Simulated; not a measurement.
# Ir3Ca3Hg3, r2SCAN: a self-consistent calculation at fixed positions

Program: an electronic-structure code (development build), plane waves with its own PAW datasets. The cell is a known structure type with other elements put in, then strained and with its atoms displaced. It was generated, and needn't be a real material.

## Input

Lengths are in Å, energies in eV and positions fractional. Keys for the starting density, mixing and convergence are left out.

```yaml
crystal:
  lattice:
    - [7.641606, -0.001392, 0.129106]
    - [-3.822009, 7.076537, -0.027238]
    - [0.063903, 0.021327, 3.692775]
  atoms:
    - { symbol: Ir, position: [0.284028, 0.645685, 0.970294] }
    - { symbol: Ir, position: [0.637075, 0.298364, 0.961932] }
    - { symbol: Ca, position: [0.651634, 0.039279, 0.504582] }
    - { symbol: Ca, position: [0.379655, 0.414452, 0.461322] }
    - { symbol: Ca, position: [0.017813, 0.622602, 0.513875] }
    - { symbol: Hg, position: [0.225892, 0.972243, 0.057398] }
    - { symbol: Hg, position: [0.76608, 0.739013, 0.945552] }
    - { symbol: Hg, position: [0.995872, 0.22065, 0.023478] }
    - { symbol: Ir, position: [0.01781, 0.010894, 0.527953] }
kpoints:
  mp_grid: { grid: [3, 3, 5], shift: [0.0, 0.5, 0.5] }
magnetization:
  spin_polarized: false
scf:
  occupations: { method: fermi_dirac, width: 0.0274 }
  lower_state_search: "off"
hamiltonian:
  pseudopotentials: { kind: paw }
  xc: r2scan
basis:
  ecutwfc: 500
```

## Result

- Free energy: -82793.3971 eV per cell, -9199.2663 eV per atom (its zero depends on the PAW datasets)
- Energy extrapolated to zero smearing: -82793.3921 eV per cell
- Valence electrons: 141
- k-points at the start of the run: 23
- Spin: not polarised

Electrons near each atom are the smooth valence density's integral over a sphere (radii in Å: Ir 1.40, Ca 1.40, Hg 1.40). The spheres may overlap, only waves up to 11 Å⁻¹ are summed, and the values aren't ionic charges.

| Atom | Electrons |
|---|---|
| Ir 1 | 15.90 |
| Ir 2 | 15.79 |
| Ca 3 | 8.57 |
| Ca 4 | 8.48 |
| Ca 5 | 8.66 |
| Hg 6 | 18.85 |
| Hg 7 | 18.68 |
| Hg 8 | 18.84 |
| Ir 9 | 16.32 |

Long-wave Fourier components of the smooth valence density, as its integral over the cell times exp(-iG·r), in electrons:

| h k l | d, Å | Re | Im |
|---|---|---|---|
| 0 1 0 | 7.075 | 16.0 | -0.66 |
| 1 -1 0 | 6.723 | 12.5 | -3.05 |
| 1 0 0 | 6.720 | 21.8 | -4.32 |
| 1 -2 0 | 4.014 | 4.76 | -14.8 |
| 1 1 0 | 4.012 | 23.2 | -2.12 |
| 2 -1 0 | 3.819 | 16.1 | 17.1 |
| 0 0 1 | 3.691 | 33.6 | 3.96 |
| 0 2 0 | 3.538 | -6.07 | -12.3 |
| 2 -2 0 | 3.362 | -1.29 | 0.89 |
| 2 0 0 | 3.360 | -9.43 | -10.5 |
| 0 1 1 | 3.287 | -8.79 | -3.26 |
| 1 0 1 | 3.284 | -11.7 | -1.93 |
| 1 -1 1 | 3.270 | -6.17 | -1.91 |
| 0 1 -1 | 3.258 | 2.60 | 5.56 |

This state isn't known to be the ground state.
